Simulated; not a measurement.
# Ti2O2, r2SCAN +U: a self-consistent calculation at fixed positions

Program: an electronic-structure code (development build), plane waves with its own PAW datasets. The cell is a known structure type with other elements put in, at an estimated volume. It was generated, and needn't be a real material.

## Input

Lengths are in Å, energies in eV and positions fractional. Keys for the starting density, mixing and convergence are left out.

```yaml
crystal:
  lattice:
    - [4.60086461, 2.3004323, 2.3004323]
    - [2.3004323, 4.60086461, 2.3004323]
    - [2.3004323, 2.3004323, 4.60086461]
  atoms:
    - { symbol: Ti, position: [0.0, 0.0, 0.0], spin: 2.0 }
    - { symbol: Ti, position: [0.5, 0.5, 0.5], spin: -2.0 }
    - { symbol: O, position: [0.25, 0.25, 0.25] }
    - { symbol: O, position: [0.75, 0.75, 0.75] }
kpoints:
  mp_grid: { grid: [6, 6, 6], shift: [0.0, 0.0, 0.0] }
magnetization:
  spin_polarized: true
scf:
  occupations: { method: fermi_dirac, width: 0.0982 }
hamiltonian:
  pseudopotentials: { kind: paw }
  xc: r2scan
  hubbard:
    projectors: all-electron-ortho-atomic
    sites: [{ species: Ti, l: d, u_eff: 3.14 }]
basis:
  ecutwfc: 500
```

## Result

- Free energy: -6147.1815 eV per cell, -1536.7954 eV per atom (its zero depends on the PAW datasets)
- Energy extrapolated to zero smearing: -6147.1815 eV per cell
- Valence electrons: 36
- k-points at the start of the run: 112 (the crystal's symmetry wasn't imposed)
- Spin: collinear
- Total spin moment of the cell: about 0.0 μB

Electrons near each atom are the smooth valence density's integral over a sphere (radii in Å: Ti 1.40, O 0.95). The spheres may overlap, only waves up to 11 Å⁻¹ are summed, and the values aren't ionic charges. The spin moments are the program's own, from other spheres that don't overlap.

| Atom | Electrons | Spin moment, μB |
|---|---|---|
| Ti 1 | 10.81 | 1.45 |
| Ti 2 | 10.81 | -1.45 |
| O 3 | 5.73 | 0.00 |
| O 4 | 5.73 | 0.00 |

Long-wave Fourier components of the smooth valence density, as its integral over the cell times exp(-iG·r), in electrons:

| h k l | d, Å | Re | Im |
|---|---|---|---|
| 0 1 1 | 2.656 | 5.11 | 0.00 |
| 1 0 1 | 2.656 | 4.98 | 0.00 |
| 1 1 0 | 2.656 | 4.98 | 0.00 |
| 2 2 2 | 2.656 | 4.98 | 0.00 |
| 1 2 1 | 2.300 | 18.9 | 0.00 |
| 1 1 2 | 2.300 | 18.9 | 0.00 |
| 2 1 1 | 2.300 | 18.9 | 0.00 |
| 0 1 -1 | 1.627 | 11.2 | 0.00 |
| 1 0 -1 | 1.627 | 11.6 | 0.00 |
| 1 -1 0 | 1.627 | 11.6 | 0.00 |
| 2 3 3 | 1.627 | 11.6 | 0.00 |
| 3 3 2 | 1.627 | 11.2 | 0.00 |
| 3 2 3 | 1.627 | 11.2 | 0.00 |
| 0 2 0 | 1.387 | 2.24 | 0.00 |

This state isn't known to be the ground state.
